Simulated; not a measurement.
# KNb, PBE: a self-consistent calculation at fixed positions

Program: an electronic-structure code (development build), plane waves with its own PAW datasets. The cell is a known structure type with other elements put in, then strained and with its atoms displaced. It was generated, and needn't be a real material.

## Input

Lengths are in Å, energies in eV and positions fractional. Keys for the starting density, mixing and convergence are left out.

```yaml
crystal:
  lattice:
    - [0.015644, 3.017476, 3.098267]
    - [3.083705, 0.014038, 3.099873]
    - [3.113256, 3.048632, -0.015512]
  atoms:
    - { symbol: K, position: [0.014354, 0.98545, 0.994503] }
    - { symbol: Nb, position: [0.545962, 0.452983, 0.501504] }
kpoints:
  mp_grid: { grid: [5, 5, 5], shift: [0.5, 0.5, 0.5] }
magnetization:
  spin_polarized: false
scf:
  occupations: { method: fermi_dirac }
  lower_state_search: "off"
hamiltonian:
  pseudopotentials: { kind: paw }
  xc: pbe
basis:
  ecutwfc: 420
```

## Result

- Free energy: -6083.9773 eV per cell, -3041.9887 eV per atom (its zero depends on the PAW datasets)
- Energy extrapolated to zero smearing: -6083.8785 eV per cell
- Valence electrons: 22
- k-points at the start of the run: 63
- Spin: not polarised

Electrons near each atom are the smooth valence density's integral over a sphere (radii in Å: K 1.40, Nb 1.40). The spheres may overlap, only waves up to 11 Å⁻¹ are summed, and the values aren't ionic charges.

| Atom | Electrons |
|---|---|
| K 1 | 8.06 |
| Nb 2 | 11.03 |

Long-wave Fourier components of the smooth valence density, as its integral over the cell times exp(-iG·r), in electrons:

| h k l | d, Å | Re | Im |
|---|---|---|---|
| 0 0 1 | 3.579 | -2.20 | 0.27 |
| 1 1 1 | 3.555 | -2.18 | 0.23 |
| 0 1 0 | 3.533 | -1.84 | -1.76 |
| 1 0 0 | 3.530 | -1.85 | 1.71 |
| 1 1 0 | 3.107 | 12.1 | 0.05 |
| 0 1 1 | 3.090 | 11.7 | 2.59 |
| 1 0 1 | 3.026 | 11.4 | -2.27 |
| 1 0 -1 | 2.196 | 7.80 | -1.68 |
| 1 2 1 | 2.186 | 7.73 | 1.73 |
| 1 1 2 | 2.178 | 7.89 | 0.19 |
| 0 1 -1 | 2.174 | 7.66 | 1.53 |
| 2 1 1 | 2.162 | 7.62 | -1.45 |
| 1 -1 0 | 2.146 | 6.95 | -3.01 |
| 1 1 -1 | 1.876 | -0.77 | -0.14 |

This state isn't known to be the ground state.
